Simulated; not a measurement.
# TaH2, PBE: a self-consistent calculation at fixed positions

Program: an electronic-structure code (development build), plane waves with its own PAW datasets. The cell is a known structure type with other elements put in, at an estimated volume. It was generated, and needn't be a real material.

## Input

Lengths are in Å, energies in eV and positions fractional. Keys for the starting density, mixing and convergence are left out.

```yaml
crystal:
  lattice:
    - [0.0, 2.324899, 2.324899]
    - [2.324899, 0.0, 2.324899]
    - [2.324899, 2.324899, 0.0]
  atoms:
    - { symbol: Ta, position: [0.0, 0.0, 0.0] }
    - { symbol: H, position: [0.25, 0.25, 0.25] }
    - { symbol: H, position: [0.75, 0.75, 0.75] }
kpoints:
  mp_grid: { grid: [7, 7, 7], shift: [0.0, 0.0, 0.0] }
magnetization:
  spin_polarized: false
scf:
  occupations: { method: fermi_dirac }
  lower_state_search: "off"
hamiltonian:
  pseudopotentials: { kind: paw }
  xc: pbe
basis:
  ecutwfc: 420
```

## Result

- Free energy: -9964.2443 eV per cell, -3321.4148 eV per atom (its zero depends on the PAW datasets)
- Energy extrapolated to zero smearing: -9964.2266 eV per cell
- Valence electrons: 15
- k-points at the start of the run: 20
- Spin: not polarised

Electrons near each atom are the smooth valence density's integral over a sphere (radii in Å: Ta 1.40, H 0.66). The spheres may overlap, only waves up to 11 Å⁻¹ are summed, and the values aren't ionic charges.

| Atom | Electrons |
|---|---|
| Ta 1 | 11.25 |
| H 2 | 0.74 |
| H 3 | 0.74 |

Long-wave Fourier components of the smooth valence density, as its integral over the cell times exp(-iG·r), in electrons:

| h k l | d, Å | Re | Im |
|---|---|---|---|
| 0 0 1 | 2.685 | 5.64 | 0.00 |
| 0 1 0 | 2.685 | 5.64 | 0.00 |
| 1 0 0 | 2.685 | 5.64 | 0.00 |
| 1 1 1 | 2.685 | 5.64 | 0.00 |
| 0 1 1 | 2.325 | 3.53 | 0.00 |
| 1 0 1 | 2.325 | 3.53 | 0.00 |
| 1 1 0 | 2.325 | 3.53 | 0.00 |
| 1 2 1 | 1.644 | 2.79 | 0.00 |
| 2 1 1 | 1.644 | 2.79 | 0.00 |
| 0 1 -1 | 1.644 | 2.79 | 0.00 |
| 1 0 -1 | 1.644 | 2.79 | 0.00 |
| 1 1 2 | 1.644 | 2.79 | 0.00 |
| 1 -1 0 | 1.644 | 2.79 | 0.00 |
| 0 1 2 | 1.402 | 1.18 | 0.00 |

This state isn't known to be the ground state.
